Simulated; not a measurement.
# Cd4P6Cl2, r2SCAN +U: a self-consistent calculation at fixed positions

Program: an electronic-structure code (development build), plane waves with its own PAW datasets. The cell is a known structure type with other elements put in, then strained and with its atoms displaced. It was generated, and needn't be a real material.

## Input

Lengths are in Å, energies in eV and positions fractional. Keys for the starting density, mixing and convergence are left out.

```yaml
crystal:
  lattice:
    - [4.005978, 4.529901, 0.094702]
    - [3.965496, -4.493923, -0.000181]
    - [1.242754, -0.071391, -7.383379]
  atoms:
    - { symbol: Cd, position: [0.159172, 0.814402, 0.01457] }
    - { symbol: Cd, position: [0.86773, 0.158246, 0.507575] }
    - { symbol: Cd, position: [0.667958, 0.362316, 0.92655] }
    - { symbol: Cd, position: [0.359896, 0.646012, 0.431406] }
    - { symbol: P, position: [0.197281, 0.116425, 0.672433] }
    - { symbol: P, position: [0.051655, 0.157785, 0.194342] }
    - { symbol: P, position: [0.069591, 0.47076, 0.030564] }
    - { symbol: P, position: [0.426706, 0.018877, 0.498626] }
    - { symbol: P, position: [0.42426, 0.318667, 0.20951] }
    - { symbol: P, position: [0.363909, 0.409642, 0.705735] }
    - { symbol: Cl, position: [0.601554, 0.88345, 0.898628] }
    - { symbol: Cl, position: [0.866077, 0.624135, 0.413609] }
kpoints:
  mp_grid: { grid: [3, 3, 3], shift: [0.5, 0.5, 0.5] }
magnetization:
  spin_polarized: false
scf:
  occupations: { method: cold, width: 0.0436 }
  lower_state_search: "off"
hamiltonian:
  pseudopotentials: { kind: paw }
  xc: r2scan
  hubbard:
    projectors: all-electron-ortho-atomic
    sites: [{ species: P, l: p, u_eff: 5.43 }]
basis:
  ecutwfc: 500
```

## Result

- Free energy: -39774.2421 eV per cell, -3314.5202 eV per atom (its zero depends on the PAW datasets)
- Energy extrapolated to zero smearing: -39774.2421 eV per cell
- Valence electrons: 124
- k-points at the start of the run: 14
- Spin: not polarised

Electrons near each atom are the smooth valence density's integral over a sphere (radii in Å: Cd 1.40, P 1.39, Cl 1.28). The spheres may overlap, only waves up to 11 Å⁻¹ are summed, and the values aren't ionic charges.

| Atom | Electrons |
|---|---|
| Cd 1 | 18.94 |
| Cd 2 | 18.71 |
| Cd 3 | 18.69 |
| Cd 4 | 18.84 |
| P 5 | 5.29 |
| P 6 | 4.75 |
| P 7 | 5.15 |
| P 8 | 4.88 |
| P 9 | 4.44 |
| P 10 | 4.86 |
| Cl 11 | 6.19 |
| Cl 12 | 6.18 |

Eigenvalues of the Hubbard occupation matrices (for one spin):

- P 5 3p: 0.45 0.66 0.83
- P 6 3p: 0.47 0.57 0.84
- P 7 3p: 0.54 0.64 0.83
- P 8 3p: 0.51 0.64 0.83
- P 9 3p: 0.44 0.60 0.86
- P 10 3p: 0.48 0.60 0.85

Long-wave Fourier components of the smooth valence density, as its integral over the cell times exp(-iG·r), in electrons:

| h k l | d, Å | Re | Im |
|---|---|---|---|
| 0 0 1 | 7.396 | -1.34 | -0.87 |
| 1 0 0 | 5.970 | -0.36 | -5.03 |
| 0 1 0 | 5.898 | -5.27 | -2.33 |
| 0 1 1 | 4.932 | 7.83 | 8.57 |
| 1 0 1 | 4.899 | -11.2 | -6.71 |
| 1 -1 0 | 4.511 | -17.8 | 2.27 |
| 1 0 -1 | 4.427 | 10.7 | 4.53 |
| 0 1 -1 | 4.346 | -13.8 | 1.83 |
| 1 1 0 | 3.938 | 46.4 | -4.13 |
| 1 -1 -1 | 3.887 | -14.2 | -43.2 |
| 1 -1 1 | 3.816 | -1.26 | -42.9 |
| 1 1 1 | 3.723 | 1.68 | 3.37 |
| 0 0 2 | 3.698 | 49.5 | 20.3 |
| 0 1 2 | 3.333 | -5.47 | -7.10 |

This state isn't known to be the ground state.
